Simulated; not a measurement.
# Tl2Rb2, PBE: a self-consistent calculation at fixed positions

Program: an electronic-structure code (development build), plane waves with its own PAW datasets. The cell is a known structure type with other elements put in, then strained and with its atoms displaced. It was generated, and needn't be a real material.

## Input

Lengths are in Å, energies in eV and positions fractional. Keys for the starting density, mixing and convergence are left out.

```yaml
crystal:
  lattice:
    - [4.467341, -0.015772, -0.014271]
    - [2.255907, -6.460519, 0.056025]
    - [0.016354, 0.05134, -5.080063]
  atoms:
    - { symbol: Tl, position: [0.382028, 0.213229, 0.728228] }
    - { symbol: Tl, position: [0.611362, 0.750148, 0.229296] }
    - { symbol: Rb, position: [0.154461, 0.715516, 0.73952] }
    - { symbol: Rb, position: [0.871761, 0.25436, 0.25243] }
kpoints:
  mp_grid: { grid: [4, 3, 4], shift: [0.5, 0.0, 0.0] }
magnetization:
  spin_polarized: false
scf:
  occupations: { method: fermi_dirac, width: 0.0916 }
  lower_state_search: "off"
hamiltonian:
  pseudopotentials: { kind: paw }
  xc: pbe
basis:
  ecutwfc: 420
```

## Result

- Free energy: -29421.6859 eV per cell, -7355.4215 eV per atom (its zero depends on the PAW datasets)
- Energy extrapolated to zero smearing: -29421.6379 eV per cell
- Valence electrons: 44
- k-points at the start of the run: 24
- Spin: not polarised

Electrons near each atom are the smooth valence density's integral over a sphere (radii in Å: Tl 1.40, Rb 1.40). The spheres may overlap, only waves up to 11 Å⁻¹ are summed, and the values aren't ionic charges.

| Atom | Electrons |
|---|---|
| Tl 1 | 11.28 |
| Tl 2 | 11.28 |
| Rb 3 | 7.51 |
| Rb 4 | 7.52 |

Long-wave Fourier components of the smooth valence density, as its integral over the cell times exp(-iG·r), in electrons:

| h k l | d, Å | Re | Im |
|---|---|---|---|
| 0 1 0 | 6.452 | 0.78 | 0.13 |
| 0 0 1 | 5.079 | -0.59 | -0.02 |
| 1 1 0 | 4.231 | -5.53 | -1.75 |
| 1 0 0 | 4.212 | -6.55 | -0.89 |
| 0 1 -1 | 4.030 | -6.64 | 1.10 |
| 0 1 1 | 3.953 | 6.16 | 3.00 |
| 1 0 1 | 3.263 | 16.7 | 1.15 |
| 1 1 -1 | 3.251 | 16.4 | -0.06 |
| 1 1 1 | 3.250 | -16.4 | -2.93 |
| 0 2 0 | 3.226 | -22.6 | -4.93 |
| 1 0 -1 | 3.222 | -16.9 | 1.88 |
| 1 2 0 | 3.109 | 1.07 | 1.31 |
| 1 -1 0 | 3.087 | 0.79 | 0.54 |
| 0 2 -1 | 2.748 | -4.11 | -0.50 |

This state isn't known to be the ground state.
